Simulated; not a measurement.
# Zn8Br4N4, r2SCAN: a self-consistent calculation at fixed positions

Program: an electronic-structure code (development build), plane waves with its own PAW datasets. The cell is a known structure type with other elements put in, then strained and with its atoms displaced. It was generated, and needn't be a real material.

## Input

Lengths are in Å, energies in eV and positions fractional. Keys for the starting density, mixing and convergence are left out.

```yaml
crystal:
  lattice:
    - [6.577167, -0.02648, 0.035051]
    - [-0.031904, 7.617145, -0.127279]
    - [0.033926, -0.10225, 6.10868]
  atoms:
    - { symbol: Zn, position: [0.372625, 0.325174, 0.678908] }
    - { symbol: Zn, position: [0.622935, 0.674443, 0.171526] }
    - { symbol: Zn, position: [0.122635, 0.818531, 0.178897] }
    - { symbol: Zn, position: [0.879651, 0.171126, 0.675818] }
    - { symbol: Zn, position: [0.033455, 0.448633, 0.325807] }
    - { symbol: Zn, position: [0.971757, 0.557268, 0.814956] }
    - { symbol: Zn, position: [0.474118, 0.947093, 0.826674] }
    - { symbol: Zn, position: [0.524757, 0.055624, 0.327332] }
    - { symbol: Br, position: [0.576192, 0.627411, 0.628655] }
    - { symbol: Br, position: [0.416693, 0.376156, 0.119604] }
    - { symbol: Br, position: [0.908276, 0.121266, 0.125116] }
    - { symbol: Br, position: [0.08431, 0.876285, 0.626964] }
    - { symbol: "N", position: [0.078479, 0.372344, 0.617273] }
    - { symbol: "N", position: [0.920084, 0.62578, 0.122862] }
    - { symbol: "N", position: [0.428333, 0.875049, 0.11996] }
    - { symbol: "N", position: [0.573221, 0.12501, 0.616654] }
kpoints:
  mp_grid: { grid: [3, 3, 3], shift: [0.0, 0.0, 0.0] }
magnetization:
  spin_polarized: false
scf:
  occupations: { method: fermi_dirac, width: 0.0127 }
  lower_state_search: "off"
hamiltonian:
  pseudopotentials: { kind: paw }
  xc: r2scan
basis:
  ecutwfc: 500
```

## Result

- Free energy: -39323.0834 eV per cell, -2457.6927 eV per atom (its zero depends on the PAW datasets)
- Energy extrapolated to zero smearing: -39323.0834 eV per cell
- Valence electrons: 144
- k-points at the start of the run: 14
- Spin: not polarised

Electrons near each atom are the smooth valence density's integral over a sphere (radii in Å: Zn 1.40, Br 1.40, N 1.02). The spheres may overlap, only waves up to 11 Å⁻¹ are summed, and the values aren't ionic charges.

| Atom | Electrons |
|---|---|
| Zn 1 | 11.30 |
| Zn 2 | 11.29 |
| Zn 3 | 11.26 |
| Zn 4 | 11.23 |
| Zn 5 | 11.43 |
| Zn 6 | 11.44 |
| Zn 7 | 11.48 |
| Zn 8 | 11.64 |
| Br 9 | 6.09 |
| Br 10 | 6.12 |
| Br 11 | 6.09 |
| Br 12 | 6.13 |
| N 13 | 4.86 |
| N 14 | 4.83 |
| N 15 | 4.85 |
| N 16 | 4.86 |

Long-wave Fourier components of the smooth valence density, as its integral over the cell times exp(-iG·r), in electrons:

| h k l | d, Å | Re | Im |
|---|---|---|---|
| 0 1 0 | 7.614 | 0.05 | 0.64 |
| 1 0 0 | 6.577 | -0.29 | -0.65 |
| 0 0 1 | 6.106 | -0.34 | 0.54 |
| 1 -1 0 | 4.997 | -23.0 | 0.63 |
| 1 1 0 | 4.958 | -24.0 | 1.44 |
| 0 1 -1 | 4.843 | -19.0 | 21.3 |
| 0 1 1 | 4.688 | 18.9 | 21.8 |
| 1 0 1 | 4.499 | -1.11 | 1.18 |
| 1 0 -1 | 4.451 | -1.41 | 0.72 |
| 1 -1 1 | 3.925 | -4.11 | -6.73 |
| 1 1 -1 | 3.875 | 4.64 | -7.72 |
| 1 1 1 | 3.823 | -3.58 | -8.13 |
| 1 -1 -1 | 3.811 | 5.74 | -8.58 |
| 0 2 0 | 3.807 | 6.88 | -1.53 |

This state isn't known to be the ground state.
